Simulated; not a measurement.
# Os2B4, PBE: a self-consistent calculation at fixed positions

Program: an electronic-structure code (development build), plane waves with its own PAW datasets. The cell matches entry 1510804 of the Crystallography Open Database, at 0.963 times its volume per atom.

## Input

Lengths are in Å, energies in eV and positions fractional. Keys for the starting density, mixing and convergence are left out.

```yaml
crystal:
  lattice:
    - [4.62594998, 0.0, 0.0]
    - [0.0, 2.83640656, 0.0]
    - [0.0, 0.0, 4.02548508]
  atoms:
    - { symbol: Os, position: [0.0, 0.0, 0.1535], spin: 2, spin_axis: [0.63576, 0.61238, -0.46989] }
    - { symbol: Os, position: [0.5, 0.5, 0.8465], spin: 2, spin_axis: [-0.93058, -0.21312, 0.29765] }
    - { symbol: B, position: [0.808, 0.0, 0.632] }
    - { symbol: B, position: [0.192, 0.0, 0.632] }
    - { symbol: B, position: [0.308, 0.5, 0.368] }
    - { symbol: B, position: [0.692, 0.5, 0.368] }
kpoints:
  mp_grid: { grid: [4, 6, 5], shift: [0.5, 0.5, 0.0] }
magnetization:
  noncollinear: true
  spin_orbit: false
scf:
  occupations: { method: fermi_dirac }
hamiltonian:
  pseudopotentials: { kind: paw }
  xc: pbe
basis:
  ecutwfc: 420
```

## Result

- Free energy: -23393.8517 eV per cell, -3898.9753 eV per atom (its zero depends on the PAW datasets)
- Energy extrapolated to zero smearing: -23393.8272 eV per cell
- Valence electrons: 44
- k-points at the start of the run: 18
- Spin: spinor wavefunctions, with every site's spin moment under 0.01 μB

Electrons near each atom are the smooth valence density's integral over a sphere (radii in Å: Os 1.40, B 1.15). The spheres may overlap, only waves up to 11 Å⁻¹ are summed, and the values aren't ionic charges.

| Atom | Electrons |
|---|---|
| Os 1 | 15.54 |
| Os 2 | 15.54 |
| B 3 | 3.55 |
| B 4 | 3.55 |
| B 5 | 3.55 |
| B 6 | 3.55 |

Long-wave Fourier components of the smooth valence density, as its integral over the cell times exp(-iG·r), in electrons:

| h k l | d, Å | Re | Im |
|---|---|---|---|
| 0 0 1 | 4.026 | 7.78 | 0.00 |
| 1 0 1 | 3.037 | 0.00 | -13.6 |
| 1 0 -1 | 3.037 | 0.00 | 13.6 |
| 1 1 0 | 2.418 | 15.3 | 0.00 |
| 1 -1 0 | 2.418 | 15.3 | 0.00 |
| 0 1 1 | 2.319 | 0.00 | -8.35 |
| 0 1 -1 | 2.319 | 0.00 | 8.35 |
| 2 0 0 | 2.313 | 10.6 | 0.00 |
| 1 1 1 | 2.073 | 5.51 | 0.00 |
| 1 1 -1 | 2.073 | 5.51 | 0.00 |
| 1 -1 1 | 2.073 | 5.51 | 0.00 |
| 1 -1 -1 | 2.073 | 5.51 | 0.00 |
| 0 0 2 | 2.013 | -4.04 | 0.00 |
| 2 0 1 | 2.006 | 6.85 | 0.00 |

This state isn't known to be the ground state.
